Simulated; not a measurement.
# ZrAs, ωPBEh: a self-consistent calculation at fixed positions

Program: an electronic-structure code (development build), plane waves with its own PAW datasets. The cell is a known structure type with other elements put in, then strained and with its atoms displaced. It was generated, and needn't be a real material.

## Input

Lengths are in Å, energies in eV and positions fractional. Keys for the starting density, mixing and convergence are left out.

```yaml
crystal:
  lattice:
    - [-0.048075, 2.685129, 2.638549]
    - [2.693994, -0.072134, 2.662608]
    - [2.663812, 2.679007, -0.041952]
  atoms:
    - { symbol: Zr, position: [0.02217, 0.998822, 0.973606] }
    - { symbol: As, position: [0.508844, 0.47313, 0.547924] }
kpoints:
  mp_grid: { grid: [4, 3, 4], shift: [0, 0, 0] }
magnetization:
  spin_polarized: false
scf:
  occupations: { method: methfessel_paxton, width: 0.0582 }
hamiltonian:
  pseudopotentials: { kind: paw }
  xc: wpbeh
basis:
  ecutwfc: 420
```

## Result

The hybrid ran on the mesh above. Its free energy and density were then corrected to a 6×6×6 mesh, by adding the change that a PBE run showed between the two meshes.

- Free energy: -9044.0371 eV per cell, -4522.0185 eV per atom (its zero depends on the PAW datasets)
- Valence electrons: 27
- k-points at the start of the run: 26
- Spin: not polarised

Electrons near each atom are the smooth valence density's integral over a sphere (radii in Å: Zr 1.40, As 1.40). The spheres may overlap, only waves up to 11 Å⁻¹ are summed, and the values aren't ionic charges.

| Atom | Electrons |
|---|---|
| Zr 1 | 10.09 |
| As 2 | 14.55 |

Long-wave Fourier components of the smooth valence density, as its integral over the cell times exp(-iG·r), in electrons:

| h k l | d, Å | Re | Im |
|---|---|---|---|
| 0 1 0 | 3.163 | -4.09 | -1.73 |
| 1 0 0 | 3.125 | -4.30 | -0.28 |
| 0 0 1 | 3.117 | -3.87 | 4.14 |
| 1 1 1 | 3.052 | -4.08 | 2.13 |
| 1 0 1 | 2.717 | 14.0 | -3.13 |
| 0 1 1 | 2.702 | 14.3 | -0.35 |
| 1 1 0 | 2.671 | 14.2 | 0.38 |
| 1 -1 0 | 1.944 | 9.67 | -1.98 |
| 0 1 -1 | 1.929 | 8.99 | 2.68 |
| 1 0 -1 | 1.906 | 9.28 | 0.82 |
| 1 2 1 | 1.893 | 9.52 | -0.01 |
| 1 1 2 | 1.889 | 8.65 | -2.64 |
| 2 1 1 | 1.882 | 9.21 | -1.90 |
| 1 -1 1 | 1.658 | -2.93 | 2.89 |

This state isn't known to be the ground state.
